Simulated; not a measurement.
# W2Te4, PBE with spin-orbit coupling: a self-consistent calculation at fixed positions

Program: an electronic-structure code (development build), plane waves with its own PAW datasets. The cell is a known structure type with other elements put in, at an estimated volume. It was generated, and needn't be a real material.

## Input

Lengths are in Å, energies in eV and positions fractional. Keys for the starting density, mixing and convergence are left out.

```yaml
crystal:
  lattice:
    - [1.791423, 3.102832, 0.0]
    - [-1.791423, 3.102832, 0.0]
    - [0.0, 0.0, 14.124471]
  atoms:
    - { symbol: W, position: [0.33333, 0.33334, 0.25] }
    - { symbol: W, position: [0.66666, 0.66667, 0.75] }
    - { symbol: Te, position: [0.33333, 0.33334, 0.621] }
    - { symbol: Te, position: [0.66666, 0.66667, 0.121] }
    - { symbol: Te, position: [0.33333, 0.33334, 0.879] }
    - { symbol: Te, position: [0.66667, 0.66667, 0.379] }
kpoints:
  mp_grid: { grid: [6, 6, 2], shift: [0.0, 0.0, 0.5] }
magnetization:
  noncollinear: true
  spin_orbit: true
scf:
  occupations: { method: fermi_dirac, width: 0.0229 }
hamiltonian:
  pseudopotentials: { kind: paw_fr }
  xc: pbe
basis:
  ecutwfc: 420
```

## Result

- Free energy: -48749.8795 eV per cell, -8124.9799 eV per atom (its zero depends on the PAW datasets)
- Energy extrapolated to zero smearing: -48749.8795 eV per cell
- Valence electrons: 92
- k-points at the start of the run: 7
- Spin: spinor wavefunctions, with every site's spin moment under 0.01 μB

Electrons near each atom are the smooth valence density's integral over a sphere (radii in Å: W 1.40, Te 1.40). The spheres may overlap, only waves up to 11 Å⁻¹ are summed, and the values aren't ionic charges.

| Atom | Electrons |
|---|---|
| W 1 | 12.33 |
| W 2 | 12.33 |
| Te 3 | 14.22 |
| Te 4 | 14.22 |
| Te 5 | 14.22 |
| Te 6 | 14.22 |

Long-wave Fourier components of the smooth valence density, as its integral over the cell times exp(-iG·r), in electrons:

| h k l | d, Å | Re | Im |
|---|---|---|---|
| 0 0 2 | 7.062 | -21.7 | 0.00 |
| 0 0 4 | 3.531 | -25.2 | 0.00 |
| 0 1 0 | 3.103 | -27.0 | 0.00 |
| 1 0 0 | 3.103 | -27.0 | 0.00 |
| 1 1 0 | 3.103 | -27.0 | 0.00 |
| 0 1 1 | 3.031 | 9.79 | 0.00 |
| 0 1 -1 | 3.031 | -9.79 | 0.00 |
| 1 0 1 | 3.031 | 9.79 | 0.00 |
| 1 0 -1 | 3.031 | -9.79 | 0.00 |
| 1 1 1 | 3.031 | -9.79 | 0.00 |
| 1 1 -1 | 3.031 | 9.79 | 0.00 |
| 0 1 2 | 2.841 | 5.85 | 0.00 |
| 0 1 -2 | 2.841 | 5.85 | 0.00 |
| 1 0 2 | 2.841 | 5.85 | 0.00 |

This state isn't known to be the ground state.
